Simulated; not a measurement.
# Tl2S3Cl2O5, r2SCAN: a self-consistent calculation at fixed positions

Program: an electronic-structure code (development build), plane waves with its own PAW datasets. The cell is a known structure type with other elements put in, at an estimated volume. It was generated, and needn't be a real material.

## Input

Lengths are in Å, energies in eV and positions fractional. Keys for the starting density, mixing and convergence are left out.

```yaml
crystal:
  lattice:
    - [0.0, 4.076687, 0.0]
    - [4.076687, 0.0, 0.0]
    - [2.038343, 2.038343, -11.88686]
  atoms:
    - { symbol: Tl, position: [0.5828, 0.5828, 0.8344] }
    - { symbol: Tl, position: [0.4172, 0.4172, 0.1656] }
    - { symbol: S, position: [0.0, 0.0, 0.0] }
    - { symbol: S, position: [0.1643, 0.1643, 0.6714] }
    - { symbol: S, position: [0.8357, 0.8357, 0.3286] }
    - { symbol: Cl, position: [0.7095, 0.7095, 0.581] }
    - { symbol: Cl, position: [0.2905, 0.2905, 0.419] }
    - { symbol: O, position: [0.5, 0.5, 0.0] }
    - { symbol: O, position: [0.5907, 0.0907, 0.8186] }
    - { symbol: O, position: [0.0907, 0.5907, 0.8186] }
    - { symbol: O, position: [0.4093, 0.9093, 0.1814] }
    - { symbol: O, position: [0.9093, 0.4093, 0.1814] }
kpoints:
  mp_grid: { grid: [5, 5, 2], shift: [0.0, 0.0, 0.0] }
magnetization:
  spin_polarized: false
scf:
  occupations: { method: fermi_dirac }
  lower_state_search: "off"
hamiltonian:
  pseudopotentials: { kind: paw }
  xc: r2scan
basis:
  ecutwfc: 500
```

## Result

- Free energy: -30621.8813 eV per cell, -2551.8234 eV per atom (its zero depends on the PAW datasets)
- Energy extrapolated to zero smearing: -30621.7126 eV per cell
- Valence electrons: 88
- k-points at the start of the run: 18
- Spin: not polarised

Electrons near each atom are the smooth valence density's integral over a sphere (radii in Å: Tl 1.40, S 1.32, Cl 1.28, O 0.95). The spheres may overlap, only waves up to 11 Å⁻¹ are summed, and the values aren't ionic charges.

| Atom | Electrons |
|---|---|
| Tl 1 | 11.83 |
| Tl 2 | 11.83 |
| S 3 | 4.65 |
| S 4 | 4.60 |
| S 5 | 4.60 |
| Cl 6 | 5.99 |
| Cl 7 | 5.99 |
| O 8 | 5.67 |
| O 9 | 5.56 |
| O 10 | 5.56 |
| O 11 | 5.56 |
| O 12 | 5.56 |

Long-wave Fourier components of the smooth valence density, as its integral over the cell times exp(-iG·r), in electrons:

| h k l | d, Å | Re | Im |
|---|---|---|---|
| 0 0 1 | 11.887 | 16.9 | 0.00 |
| 0 0 2 | 5.943 | -13.6 | 0.00 |
| 0 1 1 | 4.018 | -15.4 | 0.00 |
| 1 0 1 | 4.018 | -15.4 | 0.00 |
| 0 1 0 | 4.018 | -15.4 | 0.00 |
| 1 0 0 | 4.018 | -15.4 | 0.00 |
| 0 0 3 | 3.962 | -21.5 | 0.00 |
| 0 1 2 | 3.625 | -2.23 | 0.00 |
| 0 1 -1 | 3.625 | -2.23 | 0.00 |
| 1 0 2 | 3.625 | -2.23 | 0.00 |
| 1 0 -1 | 3.625 | -2.23 | 0.00 |
| 0 1 3 | 3.095 | 5.42 | 0.00 |
| 0 1 -2 | 3.095 | 5.42 | 0.00 |
| 1 0 3 | 3.095 | 5.42 | 0.00 |

This state isn't known to be the ground state.
